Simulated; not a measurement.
# NaSe2, ωPBEh: a self-consistent calculation at fixed positions

Program: an electronic-structure code (development build), plane waves with its own PAW datasets. The cell is a crystal's, with a point defect. It was generated, and needn't be a real material.

## Input

Lengths are in Å, energies in eV and positions fractional. Keys for the starting density, mixing and convergence are left out.

```yaml
crystal:
  lattice:
    - [2.015532, 3.493074, -0.008041]
    - [-2.025981, 3.499107, -0.006292]
    - [0.000499, -2.344847, 6.896398]
  atoms:
    - { symbol: Na, position: [0.955156, 0.038848, 0.037529] }
    - { symbol: Se, position: [0.161954, 0.265399, 0.697825] }
    - { symbol: Se, position: [0.774538, 0.762524, 0.266344] }
kpoints:
  mp_grid: { grid: [3, 3, 2], shift: [0, 0, 0] }
magnetization:
  spin_polarized: false
scf:
  occupations: { method: gaussian, width: 0.0549 }
hamiltonian:
  pseudopotentials: { kind: paw }
  xc: wpbeh
basis:
  ecutwfc: 420
```

## Result

The hybrid ran on the mesh above. Its free energy and density were then corrected to a 5×5×3 mesh, by adding the change that a PBE run showed between the two meshes.

- Free energy: -12425.3312 eV per cell, -4141.7771 eV per atom (its zero depends on the PAW datasets)
- Valence electrons: 41
- k-points at the start of the run: 10
- Spin: not polarised

Electrons near each atom are the smooth valence density's integral over a sphere (radii in Å: Na 1.40, Se 1.40). The spheres may overlap, only waves up to 11 Å⁻¹ are summed, and the values aren't ionic charges.

| Atom | Electrons |
|---|---|
| Na 1 | 8.31 |
| Se 2 | 14.46 |
| Se 3 | 14.61 |

Long-wave Fourier components of the smooth valence density, as its integral over the cell times exp(-iG·r), in electrons:

| h k l | d, Å | Re | Im |
|---|---|---|---|
| 0 0 1 | 6.892 | 1.75 | -2.68 |
| 0 1 0 | 3.454 | 6.54 | -1.64 |
| 1 1 -1 | 3.449 | 3.66 | 1.87 |
| 0 0 2 | 3.446 | -14.5 | -7.92 |
| 1 0 0 | 3.444 | 14.6 | 3.62 |
| 0 1 -1 | 3.320 | -15.0 | 4.39 |
| 1 0 -1 | 3.313 | -16.6 | 1.48 |
| 1 1 0 | 3.308 | -14.5 | -2.14 |
| 1 1 -2 | 2.901 | 26.5 | 0.81 |
| 0 1 1 | 2.898 | 26.4 | -2.51 |
| 1 0 1 | 2.891 | 23.4 | 5.72 |
| 0 1 -2 | 2.675 | 14.1 | -1.17 |
| 1 0 -2 | 2.673 | 6.08 | 4.26 |
| 1 1 1 | 2.664 | 16.4 | 1.11 |

This state isn't known to be the ground state.
